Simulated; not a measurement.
# ISbEu2, PBE: a self-consistent calculation at fixed positions

Program: an electronic-structure code (development build), plane waves with its own PAW datasets. The cell is disordered. It was generated, and needn't be a real material.

## Input

Lengths are in Å, energies in eV and positions fractional. Keys for the starting density, mixing and convergence are left out.

```yaml
crystal:
  lattice:
    - [5.249469, -0.44603, -0.631029]
    - [-1.310854, 5.618856, -0.955222]
    - [-0.08899, 0.857843, 5.475096]
  atoms:
    - { symbol: I, position: [0.016731, 0.794047, 0.619939] }
    - { symbol: Sb, position: [0.272988, 0.894932, 0.156865] }
    - { symbol: Eu, position: [0.378699, 0.426663, 0.485766] }
    - { symbol: Eu, position: [0.868485, 0.234015, 0.926722] }
kpoints:
  mp_grid: { grid: [4, 3, 4], shift: [0.5, 0.0, 0.0] }
magnetization:
  spin_polarized: false
scf:
  occupations: { method: fermi_dirac }
  lower_state_search: "off"
hamiltonian:
  pseudopotentials: { kind: paw }
  xc: pbe
basis:
  ecutwfc: 420
```

## Result

- Free energy: -31517.6723 eV per cell, -7879.4181 eV per atom (its zero depends on the PAW datasets)
- Energy extrapolated to zero smearing: -31516.7475 eV per cell
- Valence electrons: 66
- k-points at the start of the run: 24
- Spin: not polarised

Electrons near each atom are the smooth valence density's integral over a sphere (radii in Å: I 1.40, Sb 1.40, Eu 1.40). The spheres may overlap, only waves up to 11 Å⁻¹ are summed, and the values aren't ionic charges.

| Atom | Electrons |
|---|---|
| I 1 | 15.09 |
| Sb 2 | 13.05 |
| Eu 3 | 14.71 |
| Eu 4 | 14.69 |

Long-wave Fourier components of the smooth valence density, as its integral over the cell times exp(-iG·r), in electrons:

| h k l | d, Å | Re | Im |
|---|---|---|---|
| 0 1 0 | 5.601 | 2.89 | 1.51 |
| 0 0 1 | 5.475 | -4.79 | 4.05 |
| 1 0 0 | 5.027 | 11.3 | -12.9 |
| 1 -1 0 | 4.427 | -2.37 | -7.70 |
| 1 0 -1 | 4.028 | 18.7 | -3.20 |
| 0 1 -1 | 4.024 | 11.8 | -6.87 |
| 0 1 1 | 3.815 | 15.7 | -13.4 |
| 1 -1 -1 | 3.614 | -21.2 | 5.36 |
| 1 0 1 | 3.446 | -6.24 | 22.6 |
| 1 1 0 | 3.299 | 20.6 | 5.42 |
| 1 -1 1 | 3.293 | -22.4 | 11.1 |
| 1 1 -1 | 3.009 | 12.7 | -27.5 |
| 1 -2 0 | 2.815 | -33.2 | -8.96 |
| 0 2 0 | 2.800 | -9.50 | 18.3 |

This state isn't known to be the ground state.
